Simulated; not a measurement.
# O2, r2SCAN: a self-consistent calculation at fixed positions

Program: an electronic-structure code (development build), plane waves with its own PAW datasets. The system is an isolated atom, molecule or cluster in a periodic box.

## Input

Lengths are in Å, energies in eV and positions fractional. Keys for the starting density, mixing and convergence are left out.

```yaml
crystal:
  lattice:
    - [11.825328, 0.0, 0.0]
    - [0.0, 11.387674, 0.0]
    - [0.0, 0.0, 11.431393]
  atoms:
    - { symbol: O, position: [0.006834, 0.998231, 0.516677] }
    - { symbol: O, position: [0.036571, 0.957944, 0.38585] }
kpoints:
  mp_grid: { grid: [1, 1, 1], shift: [0.0, 0.0, 0.0] }
magnetization:
  spin_polarized: false
scf:
  occupations: { method: fermi_dirac }
  lower_state_search: "off"
hamiltonian:
  pseudopotentials: { kind: paw }
  xc: r2scan
basis:
  ecutwfc: 500
```

## Result

- Free energy: -1127.8728 eV per cell, -563.9364 eV per atom (its zero depends on the PAW datasets)
- Energy extrapolated to zero smearing: -1127.7342 eV per cell
- Valence electrons: 12
- k-points at the start of the run: 1
- Spin: not polarised

Electrons near each atom are the smooth valence density's integral over a sphere (radii in Å: O 0.95). The spheres may overlap, only waves up to 11 Å⁻¹ are summed, and the values aren't ionic charges.

| Atom | Electrons |
|---|---|
| O 1 | 5.18 |
| O 2 | 5.18 |

Long-wave Fourier components of the smooth valence density, as its integral over the cell times exp(-iG·r), in electrons:

| h k l | d, Å | Re | Im |
|---|---|---|---|
| 1 0 0 | 11.825 | 11.5 | -1.58 |
| 0 0 1 | 11.431 | -10.2 | -3.23 |
| 0 1 0 | 11.388 | 11.5 | 1.59 |
| 1 0 1 | 8.219 | -10.7 | -1.83 |
| 1 0 -1 | 8.219 | -9.03 | 4.28 |
| 1 1 0 | 8.203 | 11.4 | 0.01 |
| 1 -1 0 | 8.203 | 10.7 | -3.01 |
| 0 1 1 | 8.068 | -8.85 | -4.21 |
| 0 1 -1 | 8.068 | -10.8 | 1.83 |
| 1 1 1 | 6.665 | -9.56 | -3.04 |
| 1 1 -1 | 6.665 | -9.85 | 3.10 |
| 1 -1 1 | 6.665 | -10.9 | -0.35 |
| 1 -1 -1 | 6.665 | -7.52 | 4.93 |
| 2 0 0 | 5.913 | 10.3 | -2.88 |

This state isn't known to be the ground state.
